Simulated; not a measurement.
# Ga3Cl, PBE: a self-consistent calculation at fixed positions

Program: an electronic-structure code (development build), plane waves with its own PAW datasets. The cell is a known structure type with other elements put in, at an estimated volume. It was generated, and needn't be a real material.

## Input

Lengths are in Å, energies in eV and positions fractional. Keys for the starting density, mixing and convergence are left out.

```yaml
crystal:
  lattice:
    - [0.0, 3.971792, 0.0]
    - [3.971792, 0.0, 0.0]
    - [1.985896, 1.985896, -4.577765]
  atoms:
    - { symbol: Ga, position: [0.5, 0.5, 0.0] }
    - { symbol: Ga, position: [0.75, 0.25, 0.5] }
    - { symbol: Ga, position: [0.25, 0.75, 0.5] }
    - { symbol: Cl, position: [0.0, 0.0, 0.0] }
kpoints:
  mp_grid: { grid: [5, 5, 4], shift: [0.0, 0.0, 0.5] }
magnetization:
  spin_polarized: false
scf:
  occupations: { method: cold, width: 0.2427 }
  lower_state_search: "off"
hamiltonian:
  pseudopotentials: { kind: paw }
  xc: pbe
basis:
  ecutwfc: 420
```

## Result

- Free energy: -12428.4295 eV per cell, -3107.1074 eV per atom (its zero depends on the PAW datasets)
- Energy extrapolated to zero smearing: -12428.4273 eV per cell
- Valence electrons: 46
- k-points at the start of the run: 30
- Spin: not polarised

Electrons near each atom are the smooth valence density's integral over a sphere (radii in Å: Ga 1.40, Cl 1.28). The spheres may overlap, only waves up to 11 Å⁻¹ are summed, and the values aren't ionic charges.

| Atom | Electrons |
|---|---|
| Ga 1 | 11.84 |
| Ga 2 | 11.86 |
| Ga 3 | 11.86 |
| Cl 4 | 6.23 |

Long-wave Fourier components of the smooth valence density, as its integral over the cell times exp(-iG·r), in electrons:

| h k l | d, Å | Re | Im |
|---|---|---|---|
| 0 0 1 | 4.578 | -5.74 | 0.00 |
| 0 1 0 | 3.644 | -5.61 | 0.00 |
| 0 1 1 | 3.644 | -5.61 | 0.00 |
| 1 0 0 | 3.644 | -5.61 | 0.00 |
| 1 0 1 | 3.644 | -5.61 | 0.00 |
| 1 1 1 | 2.808 | -5.43 | 0.00 |
| 1 -1 0 | 2.808 | -5.43 | 0.00 |
| 0 1 2 | 2.420 | -5.47 | 0.00 |
| 0 1 -1 | 2.420 | -5.48 | 0.00 |
| 1 0 2 | 2.420 | -5.47 | 0.00 |
| 1 0 -1 | 2.420 | -5.48 | 0.00 |
| 1 1 0 | 2.394 | 26.0 | 0.00 |
| 1 1 2 | 2.394 | 26.0 | 0.00 |
| 1 -1 1 | 2.394 | 26.0 | 0.00 |

This state isn't known to be the ground state.
